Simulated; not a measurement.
# S4Nb2Na, PBE: a self-consistent calculation at fixed positions

Program: an electronic-structure code (development build), plane waves with its own PAW datasets. The cell is a crystal's, with a point defect. It was generated, and needn't be a real material.

## Input

Lengths are in Å, energies in eV and positions fractional. Keys for the starting density, mixing and convergence are left out.

```yaml
crystal:
  lattice:
    - [1.713006, 2.974638, -0.009094]
    - [-1.717148, 2.97703, -0.012681]
    - [0.015472, -0.054231, 14.698146]
  atoms:
    - { symbol: S, position: [0.436113, 0.310692, 0.136103] }
    - { symbol: S, position: [0.574758, 0.653164, 0.638992] }
    - { symbol: S, position: [0.33753, 0.313666, 0.393145] }
    - { symbol: S, position: [0.686019, 0.686358, 0.860948] }
    - { symbol: Nb, position: [0.992232, 0.892187, 0.246974] }
    - { symbol: Nb, position: [0.937645, 0.025819, 0.763639] }
    - { symbol: Na, position: [0.018898, 0.946005, 0.982868] }
kpoints:
  mp_grid: { grid: [6, 6, 2], shift: [0.0, 0.5, 0.0] }
magnetization:
  spin_polarized: false
scf:
  occupations: { method: fermi_dirac }
  lower_state_search: "off"
hamiltonian:
  pseudopotentials: { kind: paw }
  xc: pbe
basis:
  ecutwfc: 420
```

## Result

- Free energy: -14203.8188 eV per cell, -2029.1170 eV per atom (its zero depends on the PAW datasets)
- Energy extrapolated to zero smearing: -14203.7423 eV per cell
- Valence electrons: 59
- k-points at the start of the run: 36
- Spin: not polarised

Electrons near each atom are the smooth valence density's integral over a sphere (radii in Å: S 1.32, Nb 1.40, Na 1.40). The spheres may overlap, only waves up to 11 Å⁻¹ are summed, and the values aren't ionic charges.

| Atom | Electrons |
|---|---|
| S 1 | 5.47 |
| S 2 | 5.15 |
| S 3 | 4.97 |
| S 4 | 5.68 |
| Nb 5 | 11.12 |
| Nb 6 | 11.36 |
| Na 7 | 8.41 |

Long-wave Fourier components of the smooth valence density, as its integral over the cell times exp(-iG·r), in electrons:

| h k l | d, Å | Re | Im |
|---|---|---|---|
| 0 0 1 | 14.698 | 9.28 | 1.83 |
| 0 0 2 | 7.349 | -15.9 | 3.20 |
| 0 0 3 | 4.899 | 2.38 | 0.75 |
| 0 0 4 | 3.675 | 9.19 | 3.33 |
| 1 1 0 | 2.976 | 15.0 | 7.63 |
| 0 1 0 | 2.974 | 13.6 | 5.09 |
| 1 0 0 | 2.970 | 12.4 | 2.53 |
| 0 0 5 | 2.940 | 10.2 | 1.00 |
| 1 1 -1 | 2.921 | -2.34 | 0.16 |
| 0 1 -1 | 2.918 | 8.84 | 1.08 |
| 1 1 1 | 2.912 | 15.8 | 4.16 |
| 1 0 -1 | 2.912 | 14.1 | 0.86 |
| 0 1 1 | 2.912 | 5.63 | 4.13 |
| 1 0 1 | 2.910 | 0.66 | 1.57 |

This state isn't known to be the ground state.
